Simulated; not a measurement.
# Ca3Al6Ag2, a composed functional: a self-consistent calculation at fixed positions

Program: an electronic-structure code (development build), plane waves with its own PAW datasets. The cell is a crystal's, with a point defect. It was generated, and needn't be a real material.

## Input

Lengths are in Å, energies in eV and positions fractional. Keys for the starting density, mixing and convergence are left out.

```yaml
crystal:
  lattice:
    - [2.827254, 4.90689, -0.043754]
    - [-2.88628, 4.940968, -0.025058]
    - [-0.010062, -3.345809, 8.917866]
  atoms:
    - { symbol: Ca, position: [0.124786, 0.161851, 0.423003] }
    - { symbol: Ca, position: [0.846336, 0.828087, 0.536876] }
    - { symbol: Al, position: [0.083153, 0.585598, 0.251311] }
    - { symbol: Al, position: [0.602702, 0.038891, 0.261145] }
    - { symbol: Al, position: [0.895461, 0.444495, 0.778357] }
    - { symbol: Al, position: [0.429463, 0.464113, 0.759308] }
    - { symbol: Al, position: [0.403234, 0.934495, 0.792121] }
    - { symbol: Al, position: [0.468574, 0.518249, 0.47381] }
    - { symbol: Ca, position: [0.018198, 0.957855, 0.984044] }
    - { symbol: Ag, position: [0.332743, 0.279983, 0.024047] }
    - { symbol: Ag, position: [0.626389, 0.684138, 0.958337] }
kpoints:
  mp_grid: { grid: [4, 4, 2], shift: [0.5, 0.0, 0.5] }
magnetization:
  spin_polarized: false
scf:
  occupations: { method: cold, width: 0.0844 }
  lower_state_search: "off"
hamiltonian:
  pseudopotentials: { kind: paw }
  xc: { exchange: r2scan, correlation: pbesol }
basis:
  ecutwfc: 500
```

## Result

- Free energy: -23953.4950 eV per cell, -2177.5905 eV per atom (its zero depends on the PAW datasets)
- Energy extrapolated to zero smearing: -23953.4935 eV per cell
- Valence electrons: 86
- k-points at the start of the run: 16
- Spin: not polarised

Electrons near each atom are the smooth valence density's integral over a sphere (radii in Å: Ca 1.40, Al 1.40, Ag 1.40). The spheres may overlap, only waves up to 11 Å⁻¹ are summed, and the values aren't ionic charges.

| Atom | Electrons |
|---|---|
| Ca 1 | 8.42 |
| Ca 2 | 8.46 |
| Al 3 | 2.08 |
| Al 4 | 2.04 |
| Al 5 | 2.21 |
| Al 6 | 2.31 |
| Al 7 | 2.56 |
| Al 8 | 2.01 |
| Ca 9 | 8.38 |
| Ag 10 | 18.23 |
| Ag 11 | 18.59 |

Long-wave Fourier components of the smooth valence density, as its integral over the cell times exp(-iG·r), in electrons:

| h k l | d, Å | Re | Im |
|---|---|---|---|
| 0 0 1 | 8.894 | 25.9 | 2.68 |
| 0 1 0 | 4.883 | 2.24 | 1.59 |
| 1 1 -1 | 4.854 | -12.1 | -6.02 |
| 1 0 0 | 4.824 | -5.12 | -3.29 |
| 0 1 -1 | 4.657 | 2.65 | 2.58 |
| 1 0 -1 | 4.632 | -10.6 | -1.08 |
| 1 1 0 | 4.598 | -16.2 | -2.80 |
| 0 0 2 | 4.447 | 40.5 | 9.54 |
| 1 1 -2 | 3.988 | -28.4 | -2.68 |
| 0 1 1 | 3.982 | -16.6 | -2.89 |
| 1 0 1 | 3.933 | -25.1 | -7.57 |
| 1 0 -2 | 3.639 | -1.00 | -1.47 |
| 0 1 -2 | 3.638 | 7.38 | 0.97 |
| 1 1 1 | 3.593 | -3.25 | -1.57 |

This state isn't known to be the ground state.
